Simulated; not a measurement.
# K2MoBr6Na, PBE: a self-consistent calculation at fixed positions

Program: an electronic-structure code (development build), plane waves with its own PAW datasets. The cell is a known structure type with other elements put in, then strained and with its atoms displaced. It was generated, and needn't be a real material.

## Input

Lengths are in Å, energies in eV and positions fractional. Keys for the starting density, mixing and convergence are left out.

```yaml
crystal:
  lattice:
    - [0.107287, 5.417033, 5.45237]
    - [5.495854, 0.236131, 5.323526]
    - [5.551414, 5.343749, 0.180572]
  atoms:
    - { symbol: K, position: [0.75377, 0.714039, 0.77183] }
    - { symbol: K, position: [0.292561, 0.206705, 0.243157] }
    - { symbol: Mo, position: [0.493758, 0.47622, 0.515032] }
    - { symbol: Br, position: [0.228863, 0.752319, 0.752712] }
    - { symbol: Br, position: [0.697376, 0.302651, 0.730663] }
    - { symbol: Br, position: [0.698669, 0.254267, 0.305721] }
    - { symbol: Br, position: [0.306255, 0.716924, 0.248802] }
    - { symbol: Br, position: [0.694439, 0.720507, 0.278209] }
    - { symbol: Br, position: [0.300639, 0.236225, 0.75089] }
    - { symbol: Na, position: [0.029255, 0.045609, 0.903446] }
kpoints:
  mp_grid: { grid: [3, 3, 3], shift: [0.5, 0.0, 0.0] }
magnetization:
  spin_polarized: false
scf:
  occupations: { method: fermi_dirac }
  lower_state_search: "off"
hamiltonian:
  pseudopotentials: { kind: paw }
  xc: pbe
basis:
  ecutwfc: 420
```

## Result

- Free energy: -26225.4904 eV per cell, -2622.5490 eV per atom (its zero depends on the PAW datasets)
- Energy extrapolated to zero smearing: -26225.3286 eV per cell
- Valence electrons: 83
- k-points at the start of the run: 14
- Spin: not polarised

Electrons near each atom are the smooth valence density's integral over a sphere (radii in Å: K 1.40, Mo 1.40, Br 1.40, Na 1.40). The spheres may overlap, only waves up to 11 Å⁻¹ are summed, and the values aren't ionic charges.

| Atom | Electrons |
|---|---|
| K 1 | 7.78 |
| K 2 | 7.79 |
| Mo 3 | 13.24 |
| Br 4 | 6.13 |
| Br 5 | 6.37 |
| Br 6 | 6.24 |
| Br 7 | 6.23 |
| Br 8 | 6.26 |
| Br 9 | 6.34 |
| Na 10 | 8.39 |

Long-wave Fourier components of the smooth valence density, as its integral over the cell times exp(-iG·r), in electrons:

| h k l | d, Å | Re | Im |
|---|---|---|---|
| 1 1 1 | 6.371 | -9.59 | -0.18 |
| 1 0 0 | 6.206 | -14.4 | -2.01 |
| 0 0 1 | 6.083 | -7.29 | 5.99 |
| 0 1 0 | 6.000 | -7.21 | -3.67 |
| 0 1 1 | 5.468 | 15.8 | 2.99 |
| 1 1 0 | 5.291 | 15.3 | -2.98 |
| 1 0 1 | 5.254 | 15.6 | 4.47 |
| 1 1 2 | 3.846 | 18.8 | 5.64 |
| 2 1 1 | 3.842 | 22.4 | 1.50 |
| 1 2 1 | 3.818 | 20.0 | 2.80 |
| 1 0 -1 | 3.787 | 19.1 | -9.63 |
| 1 -1 0 | 3.733 | 20.5 | -8.09 |
| 0 1 -1 | 3.624 | 17.1 | 0.43 |
| 1 2 2 | 3.330 | -0.70 | 1.58 |

This state isn't known to be the ground state.
